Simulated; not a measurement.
# Nb5Ni4P4, revPBE +U: a self-consistent calculation at fixed positions

Program: an electronic-structure code (development build), plane waves with its own PAW datasets. The cell is a slab in vacuum. It was generated, and needn't be a real material.

## Input

Lengths are in Å, energies in eV and positions fractional. Keys for the starting density, mixing and convergence are left out.

```yaml
crystal:
  lattice:
    - [7.122881, 0.0, 0.0]
    - [-0.418498, -7.113364, 0.0]
    - [0.0, 0.0, 19.7797572]
  atoms:
    - { symbol: Nb, position: [0.908678, 0.103352, 0.54476139] }
    - { symbol: Nb, position: [0.280359, 0.129719, 0.48854186] }
    - { symbol: Nb, position: [0.996912, 0.731091, 0.49664771] }
    - { symbol: Nb, position: [0.651563, 0.953405, 0.44562591] }
    - { symbol: Nb, position: [0.927907, 0.341358, 0.43122804] }
    - { symbol: Ni, position: [0.398904, 0.774518, 0.53137244] }
    - { symbol: Ni, position: [0.660671, 0.568093, 0.48208234] }
    - { symbol: Ni, position: [0.398863, 0.401794, 0.57026773] }
    - { symbol: Ni, position: [0.28292, 0.514419, 0.44636891] }
    - { symbol: P, position: [0.621207, 0.259741, 0.51054438] }
    - { symbol: P, position: [0.105356, 0.384603, 0.54353023] }
    - { symbol: P, position: [0.282408, 0.803892, 0.42973227] }
    - { symbol: P, position: [0.706932, 0.76478, 0.55692896] }
kpoints:
  mp_grid: { grid: [3, 3, 1], shift: [0.5, 0.5, 0.0] }
magnetization:
  spin_polarized: false
scf:
  occupations: { method: gaussian, width: 0.0415 }
  lower_state_search: "off"
hamiltonian:
  pseudopotentials: { kind: paw }
  xc: revpbe
  hubbard:
    projectors: all-electron-ortho-atomic
    sites:
      - { species: Nb, l: d, u_eff: 2.23 }
      - { species: Ni, l: d, u_eff: 4.9 }
efield:
  axis: 3
  dipole_correction: true
basis:
  ecutwfc: 420
```

## Result

- Free energy: -49164.8045 eV per cell, -3781.9080 eV per atom (its zero depends on the PAW datasets)
- Energy extrapolated to zero smearing: -49164.7988 eV per cell
- Valence electrons: 157
- k-points at the start of the run: 5
- Spin: not polarised

Electrons near each atom are the smooth valence density's integral over a sphere (radii in Å: Nb 1.40, Ni 1.38, P 1.39). The spheres may overlap, only waves up to 11 Å⁻¹ are summed, and the values aren't ionic charges.

| Atom | Electrons |
|---|---|
| Nb 1 | 11.48 |
| Nb 2 | 11.23 |
| Nb 3 | 11.30 |
| Nb 4 | 11.20 |
| Nb 5 | 11.16 |
| Ni 6 | 17.87 |
| Ni 7 | 18.07 |
| Ni 8 | 17.76 |
| Ni 9 | 17.85 |
| P 10 | 4.89 |
| P 11 | 5.00 |
| P 12 | 4.97 |
| P 13 | 5.00 |

Eigenvalues of the Hubbard occupation matrices (for one spin):

- Nb 1 4d: 0.27 0.36 0.42 0.51 0.55
- Nb 2 4d: 0.25 0.32 0.44 0.49 0.58
- Nb 3 4d: 0.24 0.35 0.42 0.49 0.60
- Nb 4 4d: 0.24 0.29 0.35 0.55 0.63
- Nb 5 4d: 0.20 0.26 0.34 0.57 0.67
- Ni 6 3d: 0.84 0.89 0.91 0.94 0.95
- Ni 7 3d: 0.85 0.88 0.90 0.93 0.96
- Ni 8 3d: 0.86 0.90 0.93 0.93 0.95
- Ni 9 3d: 0.85 0.89 0.91 0.94 0.95

Long-wave Fourier components of the smooth valence density, as the integral over the cell of the density times exp(-iG·r), in electrons:

| h k l | d, Å | Re | Im |
|---|---|---|---|
| 0 0 1 | 19.780 | -148 | -2.74 |
| 0 0 2 | 9.890 | 124 | 4.76 |
| 0 1 0 | 7.113 | -25.3 | 6.83 |
| 1 0 0 | 7.111 | -19.4 | -13.0 |
| 0 1 1 | 6.694 | 25.5 | -6.18 |
| 0 1 -1 | 6.694 | 21.2 | -9.20 |
| 1 0 1 | 6.691 | 20.7 | 6.65 |
| 1 0 -1 | 6.691 | 16.2 | 17.0 |
| 0 0 3 | 6.593 | -91.3 | -5.75 |
| 0 1 2 | 5.775 | -21.8 | 6.62 |
| 0 1 -2 | 5.775 | -14.4 | 13.4 |
| 1 0 2 | 5.773 | -20.0 | 0.36 |
| 1 0 -2 | 5.773 | -11.5 | -17.6 |
| 1 -1 0 | 5.183 | 13.6 | 26.5 |

This state isn't known to be the ground state. Spin polarisation was switched off, and a magnetic state may lie much lower.
